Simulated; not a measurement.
# TiGe7O16, PBEsol +U: a self-consistent calculation at fixed positions

Program: an electronic-structure code (development build), plane waves with its own PAW datasets. The cell is a crystal's, with a point defect. It was generated, and needn't be a real material.

## Input

Lengths are in Å, energies in eV and positions fractional. Keys for the starting density, mixing and convergence are left out.

```yaml
crystal:
  lattice:
    - [4.3711848, 4.3711848, 0.0]
    - [-4.3711848, 4.3711848, 0.0]
    - [0.0, 0.0, 5.76996394]
  atoms:
    - { symbol: Ti, position: [0.0, 0.0, 0.0], spin: -0.26 }
    - { symbol: Ge, position: [0.0, 0.0, 0.5] }
    - { symbol: Ge, position: [0.5, 0.5, 0.0] }
    - { symbol: Ge, position: [0.5, 0.5, 0.5] }
    - { symbol: Ge, position: [0.5, 0.0, 0.25] }
    - { symbol: Ge, position: [0.5, 0.0, 0.75] }
    - { symbol: Ge, position: [0.0, 0.5, 0.25] }
    - { symbol: Ge, position: [0.0, 0.5, 0.75] }
    - { symbol: O, position: [0.304, 0.0, 0.0] }
    - { symbol: O, position: [0.304, 0.0, 0.5] }
    - { symbol: O, position: [0.804, 0.5, 0.0] }
    - { symbol: O, position: [0.804, 0.5, 0.5] }
    - { symbol: O, position: [0.696, 0.0, 0.0] }
    - { symbol: O, position: [0.696, 0.0, 0.5] }
    - { symbol: O, position: [0.196, 0.5, 0.0] }
    - { symbol: O, position: [0.196, 0.5, 0.5] }
    - { symbol: O, position: [0.5, 0.696, 0.25] }
    - { symbol: O, position: [0.5, 0.696, 0.75] }
    - { symbol: O, position: [0.0, 0.196, 0.25] }
    - { symbol: O, position: [0.0, 0.196, 0.75] }
    - { symbol: O, position: [0.5, 0.304, 0.25] }
    - { symbol: O, position: [0.5, 0.304, 0.75] }
    - { symbol: O, position: [0.0, 0.804, 0.25] }
    - { symbol: O, position: [0.0, 0.804, 0.75] }
kpoints:
  mp_grid: { grid: [3, 3, 3], shift: [0.0, 0.0, 0.5] }
magnetization:
  spin_polarized: true
scf:
  occupations: { method: gaussian, width: 0.0106 }
  lower_state_search: "off"
hamiltonian:
  pseudopotentials: { kind: paw }
  xc: pbesol
  hubbard:
    projectors: all-electron-ortho-atomic
    sites: [{ species: Ti, l: d, u_eff: 2.94 }]
basis:
  ecutwfc: 420
total_charge: -2
```

## Result

- Free energy: -41196.3808 eV per cell, -1716.5159 eV per atom (its zero depends on the PAW datasets)
- Valence electrons: 208
- Spin: collinear

Electrons near each atom are the smooth valence density's integral over a sphere (radii in Å: Ti 1.40, Ge 1.40, O 0.95). The spheres may overlap, only waves up to 11 Å⁻¹ are summed, and the values aren't ionic charges. The spin moments are the program's own, from other spheres that don't overlap.

| Atom | Electrons | Spin moment, μB |
|---|---|---|
| Ti 1 | 12.96 | -0.58 |
| Ge 2 | 14.71 | -0.03 |
| Ge 3 | 14.68 | -0.01 |
| Ge 4 | 14.72 | -0.01 |
| Ge 5 | 14.70 | -0.01 |
| Ge 6 | 14.70 | -0.01 |
| Ge 7 | 14.70 | -0.01 |
| Ge 8 | 14.70 | -0.01 |
| O 9 | 5.88 | 0.00 |
| O 10 | 5.86 | -0.02 |
| O 11 | 5.85 | -0.01 |
| O 12 | 5.85 | -0.01 |
| O 13 | 5.88 | 0.00 |
| O 14 | 5.86 | -0.02 |
| O 15 | 5.85 | -0.01 |
| O 16 | 5.85 | -0.01 |
| O 17 | 5.85 | -0.01 |
| O 18 | 5.85 | -0.01 |
| O 19 | 5.88 | 0.00 |
| O 20 | 5.88 | 0.00 |
| O 21 | 5.85 | -0.01 |
| O 22 | 5.85 | -0.01 |
| O 23 | 5.88 | 0.00 |
| O 24 | 5.88 | 0.00 |

Eigenvalues of the Hubbard occupation matrices (spin up; spin down):

- Ti 1 3d: 0.06 0.13 0.13 0.24 0.25; 0.14 0.15 0.25 0.26 0.90

Long-wave Fourier components of the smooth valence density, as its integral over the cell times exp(-iG·r), in electrons:

| h k l | d, Å | Re | Im |
|---|---|---|---|
| 0 1 0 | 6.182 | -1.97 | 0.00 |
| 1 0 0 | 6.182 | -1.89 | 0.00 |
| 0 0 1 | 5.770 | -2.01 | 0.00 |
| 1 1 0 | 4.371 | -2.05 | 0.00 |
| 1 -1 0 | 4.371 | -2.05 | 0.00 |
| 0 1 1 | 4.218 | -2.05 | 0.00 |
| 0 1 -1 | 4.218 | -2.05 | 0.00 |
| 1 0 1 | 4.218 | -2.12 | 0.00 |
| 1 0 -1 | 4.218 | -2.12 | 0.00 |
| 1 1 1 | 3.484 | -2.16 | 0.00 |
| 1 1 -1 | 3.484 | -2.16 | 0.00 |
| 1 -1 1 | 3.484 | -2.16 | 0.00 |
| 1 -1 -1 | 3.484 | -2.16 | 0.00 |
| 0 2 0 | 3.091 | 82.7 | 0.00 |

This state isn't known to be the ground state.
